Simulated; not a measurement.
# LaCu2, HSE06: a self-consistent calculation at fixed positions

Program: an electronic-structure code (development build), plane waves with its own PAW datasets. The cell matches entry 1524225 of the Crystallography Open Database, at 1.007 times its volume per atom.

## Input

Lengths are in Å, energies in eV and positions fractional. Keys for the starting density, mixing and convergence are left out.

```yaml
crystal:
  lattice:
    - [4.35461996, 0.0, 0.0]
    - [-2.17730998, 3.77121113, 0.0]
    - [0.0, 0.0, 3.82745538]
  atoms:
    - { symbol: La, position: [0.0, 0.0, 0.0] }
    - { symbol: Cu, position: [0.3333, 0.6667, 0.5], spin: 1.0 }
    - { symbol: Cu, position: [0.6666, 0.3333, 0.5], spin: 1.0 }
kpoints:
  mp_grid: { grid: [3, 3, 3], shift: [0, 0, 0] }
magnetization:
  spin_polarized: true
scf:
  occupations: { method: fermi_dirac }
hamiltonian:
  pseudopotentials: { kind: paw }
  xc: hse06
basis:
  ecutwfc: 420
```

## Result

The hybrid ran on the mesh above. Its free energy and density were then corrected to a 5×5×5 mesh, by adding the change that a PBE run showed between the two meshes.

- Free energy: -19503.5026 eV per cell, -6501.1675 eV per atom (its zero depends on the PAW datasets)
- Valence electrons: 49
- k-points at the start of the run: 8
- Spin: collinear, with every site's spin moment under 0.01 μB

Electrons near each atom are the smooth valence density's integral over a sphere (radii in Å: La 1.40, Cu 1.40). The spheres may overlap, only waves up to 11 Å⁻¹ are summed, and the values aren't ionic charges.

| Atom | Electrons |
|---|---|
| La 1 | 8.21 |
| Cu 2 | 18.60 |
| Cu 3 | 18.60 |

Long-wave Fourier components of the smooth valence density, as its integral over the cell times exp(-iG·r), in electrons:

| h k l | d, Å | Re | Im |
|---|---|---|---|
| 0 0 1 | 3.828 | -26.6 | 0.00 |
| 1 0 0 | 3.771 | -10.5 | -0.01 |
| 1 -1 0 | 3.771 | -10.5 | -0.01 |
| 0 1 0 | 3.771 | -10.4 | 0.00 |
| 1 0 1 | 2.686 | 17.1 | 0.00 |
| 1 0 -1 | 2.686 | 17.1 | 0.00 |
| 1 -1 1 | 2.686 | 17.1 | 0.00 |
| 1 -1 -1 | 2.686 | 17.1 | 0.00 |
| 0 1 1 | 2.686 | 17.0 | 0.00 |
| 0 1 -1 | 2.686 | 17.0 | 0.00 |
| 2 -1 0 | 2.177 | 26.1 | 0.02 |
| 1 1 0 | 2.177 | 26.1 | 0.01 |
| 1 -2 0 | 2.177 | 26.1 | 0.01 |
| 0 0 2 | 1.914 | 23.2 | 0.00 |

This state isn't known to be the ground state.
